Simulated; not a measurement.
# Ho2O2I2, a composed functional: a self-consistent calculation at fixed positions

Program: an electronic-structure code (development build), plane waves with its own PAW datasets. The cell is a known structure type with other elements put in, at an estimated volume. It was generated, and needn't be a real material.

## Input

Lengths are in Å, energies in eV and positions fractional. Keys for the starting density, mixing and convergence are left out.

```yaml
crystal:
  lattice:
    - [3.919683, 0.0, 0.0]
    - [0.0, 3.919683, 0.0]
    - [0.0, 0.0, 9.017331]
  atoms:
    - { symbol: Ho, position: [0.0, 0.5, 0.12], spin: 4.0 }
    - { symbol: Ho, position: [0.5, 0.0, 0.88], spin: -4.0 }
    - { symbol: O, position: [0.0, 0.0, 0.0] }
    - { symbol: O, position: [0.5, 0.5, 0.0] }
    - { symbol: I, position: [0.0, 0.5, 0.675] }
    - { symbol: I, position: [0.5, 0.0, 0.325] }
kpoints:
  mp_grid: { grid: [5, 5, 2], shift: [0, 0, 0] }
magnetization:
  spin_polarized: true
scf:
  occupations: { method: fermi_dirac }
hamiltonian:
  pseudopotentials: { kind: paw }
  xc:
    exchange: hjs_pbesol
    correlation: pbesol
    exx: { coeff: 0.162, omega: 0.194 }
basis:
  ecutwfc: 420
```

## Result

- Free energy: -38488.4121 eV per cell, -6414.7354 eV per atom (its zero depends on the PAW datasets)
- Energy extrapolated to zero smearing: -38488.4121 eV per cell
- Valence electrons: 88
- k-points at the start of the run: 12
- Spin: collinear
- Total spin moment of the cell: about 0.0 μB

Electrons near each atom are the smooth valence density's integral over a sphere (radii in Å: Ho 1.40, O 0.95, I 1.40). The spheres may overlap, only waves up to 11 Å⁻¹ are summed, and the values aren't ionic charges. The spin moments are the program's own, from other spheres that don't overlap.

| Atom | Electrons | Spin moment, μB |
|---|---|---|
| Ho 1 | 18.87 | 3.93 |
| Ho 2 | 18.87 | -3.93 |
| O 3 | 5.77 | 0.00 |
| O 4 | 5.77 | 0.00 |
| I 5 | 15.15 | 0.00 |
| I 6 | 15.15 | 0.00 |

Long-wave Fourier components of the smooth valence density, as its integral over the cell times exp(-iG·r), in electrons:

| h k l | d, Å | Re | Im |
|---|---|---|---|
| 0 0 1 | 9.017 | 25.9 | 0.00 |
| 0 0 2 | 4.509 | -2.59 | 0.00 |
| 0 1 1 | 3.595 | 0.00 | -0.41 |
| 0 1 -1 | 3.595 | 0.00 | 0.41 |
| 1 0 1 | 3.595 | 0.00 | 0.41 |
| 1 0 -1 | 3.595 | 0.00 | -0.41 |
| 0 0 3 | 3.006 | 11.9 | 0.00 |
| 0 1 2 | 2.958 | 0.00 | 42.7 |
| 0 1 -2 | 2.958 | 0.00 | -42.7 |
| 1 0 2 | 2.958 | 0.00 | -42.7 |
| 1 0 -2 | 2.958 | 0.00 | 42.7 |
| 1 1 0 | 2.772 | -35.4 | 0.00 |
| 1 -1 0 | 2.772 | -35.4 | 0.00 |
| 1 1 1 | 2.649 | -1.34 | 0.00 |

This state isn't known to be the ground state. An open f shell has many self-consistent states, and a run often ends in a higher one.
